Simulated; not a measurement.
# Be2O2, PBE: a self-consistent calculation at fixed positions

Program: an electronic-structure code (development build), plane waves with its own PAW datasets. The cell matches entry 9015050 of the Crystallography Open Database, at 1.004 times its volume per atom.

## Input

Lengths are in Å, energies in eV and positions fractional. Keys for the starting density, mixing and convergence are left out.

```yaml
crystal:
  lattice:
    - [2.7088151, 0.0, 0.0]
    - [-1.35440755, 2.34590398, 0.0]
    - [0.0, 0.0, 4.39889542]
  atoms:
    - { symbol: Be, position: [0.33333, 0.66667, 0.0] }
    - { symbol: Be, position: [0.66666, 0.33333, 0.5] }
    - { symbol: O, position: [0.33333, 0.66667, 0.3775] }
    - { symbol: O, position: [0.66666, 0.33333, 0.8775] }
kpoints:
  mp_grid: { grid: [8, 8, 4], shift: [0.0, 0.0, 0.0] }
magnetization:
  spin_polarized: false
scf:
  occupations: { method: cold, width: 0.0104 }
hamiltonian:
  pseudopotentials: { kind: paw }
  xc: pbe
basis:
  ecutwfc: 420
```

## Result

- Free energy: -1326.4081 eV per cell, -331.6020 eV per atom (its zero depends on the PAW datasets)
- Energy extrapolated to zero smearing: -1326.4081 eV per cell
- Valence electrons: 16
- k-points at the start of the run: 30
- Spin: not polarised

Electrons near each atom are the smooth valence density's integral over a sphere (radii in Å: Be 1.31, O 0.95). The spheres may overlap, only waves up to 11 Å⁻¹ are summed, and the values aren't ionic charges.

| Atom | Electrons |
|---|---|
| Be 1 | 4.33 |
| Be 2 | 4.33 |
| O 3 | 5.93 |
| O 4 | 5.93 |

Long-wave Fourier components of the smooth valence density, as its integral over the cell times exp(-iG·r), in electrons:

| h k l | d, Å | Re | Im |
|---|---|---|---|
| 0 1 0 | 2.346 | -4.01 | 0.00 |
| 1 0 0 | 2.346 | -4.01 | 0.00 |
| 1 -1 0 | 2.346 | -4.01 | 0.00 |
| 0 0 2 | 2.199 | 0.59 | 7.00 |
| 0 1 1 | 2.070 | 3.90 | -3.79 |
| 0 1 -1 | 2.070 | -3.90 | -3.79 |
| 1 0 1 | 2.070 | -3.90 | 3.79 |
| 1 0 -1 | 2.070 | 3.90 | 3.79 |
| 1 -1 1 | 2.070 | 3.90 | -3.79 |
| 1 -1 -1 | 2.070 | -3.90 | -3.79 |
| 0 1 2 | 1.605 | -0.07 | -2.09 |
| 0 1 -2 | 1.605 | -0.07 | 2.09 |
| 1 0 2 | 1.605 | -0.07 | -2.09 |
| 1 0 -2 | 1.605 | -0.07 | 2.09 |

This state isn't known to be the ground state.
